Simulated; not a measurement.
# Ag6Sb2S5, PBE: a self-consistent calculation at fixed positions

Program: an electronic-structure code (development build), plane waves with its own PAW datasets. The cell is a crystal's, with a point defect. It was generated, and needn't be a real material.

## Input

Lengths are in Å, energies in eV and positions fractional. Keys for the starting density, mixing and convergence are left out.

```yaml
crystal:
  lattice:
    - [5.544192, 3.110614, 2.905011]
    - [-5.504167, 3.130504, 2.807192]
    - [0.037238, -6.320588, 2.943225]
  atoms:
    - { symbol: Ag, position: [0.457656, 0.264703, 0.925706] }
    - { symbol: Ag, position: [0.912793, 0.460915, 0.257237] }
    - { symbol: Ag, position: [0.268492, 0.921916, 0.459726] }
    - { symbol: Ag, position: [0.421057, 0.788582, 0.961409] }
    - { symbol: Ag, position: [0.777505, 0.963635, 0.408971] }
    - { symbol: Ag, position: [0.952685, 0.411194, 0.76634] }
    - { symbol: Sb, position: [0.997981, 0.995077, 0.994632] }
    - { symbol: Sb, position: [0.496842, 0.489768, 0.493191] }
    - { symbol: S, position: [0.571852, 0.23188, 0.243114] }
    - { symbol: S, position: [0.257875, 0.588342, 0.235202] }
    - { symbol: S, position: [0.747076, 0.732382, 0.072247] }
    - { symbol: S, position: [0.744332, 0.075602, 0.750225] }
    - { symbol: S, position: [0.062425, 0.748309, 0.737093] }
kpoints:
  mp_grid: { grid: [3, 3, 3], shift: [0.5, 0.5, 0.5] }
magnetization:
  spin_polarized: true
scf:
  occupations: { method: fermi_dirac }
hamiltonian:
  pseudopotentials: { kind: paw }
  xc: pbe
total_charge: -1
basis:
  ecutwfc: 420
```

## Result

- Free energy: -63011.6237 eV per cell, -4847.0480 eV per atom (its zero depends on the PAW datasets)
- Energy extrapolated to zero smearing: -63011.5551 eV per cell
- Valence electrons: 175
- k-points at the start of the run: 14
- Spin: collinear, with every site's spin moment under 0.01 μB

Electrons near each atom are the smooth valence density's integral over a sphere (radii in Å: Ag 1.40, Sb 1.40, S 1.32). The spheres may overlap, only waves up to 11 Å⁻¹ are summed, and the values aren't ionic charges.

| Atom | Electrons |
|---|---|
| Ag 1 | 18.06 |
| Ag 2 | 18.08 |
| Ag 3 | 17.95 |
| Ag 4 | 18.05 |
| Ag 5 | 18.08 |
| Ag 6 | 18.15 |
| Sb 7 | 13.19 |
| Sb 8 | 13.06 |
| S 9 | 5.51 |
| S 10 | 5.40 |
| S 11 | 5.45 |
| S 12 | 5.45 |
| S 13 | 5.46 |

Long-wave Fourier components of the smooth valence density, as its integral over the cell times exp(-iG·r), in electrons:

| h k l | d, Å | Re | Im |
|---|---|---|---|
| 0 0 1 | 6.438 | 6.61 | -4.13 |
| 1 0 0 | 6.423 | -0.11 | 6.27 |
| 0 1 0 | 6.335 | 3.32 | 3.15 |
| 1 -1 0 | 5.524 | -19.7 | -3.62 |
| 0 1 -1 | 5.476 | -11.6 | -4.23 |
| 1 0 -1 | 5.460 | -12.8 | -4.21 |
| 1 -1 1 | 4.224 | 0.54 | -2.85 |
| 1 -1 -1 | 4.160 | 0.75 | 2.02 |
| 1 1 -1 | 4.112 | -8.64 | -2.11 |
| 1 0 1 | 3.978 | 4.07 | -6.11 |
| 0 1 1 | 3.930 | 6.16 | -7.39 |
| 1 1 0 | 3.906 | 9.30 | -6.29 |
| 2 -1 0 | 3.350 | -38.5 | 14.6 |
| 0 1 -2 | 3.333 | 38.1 | 6.76 |

This state isn't known to be the ground state.
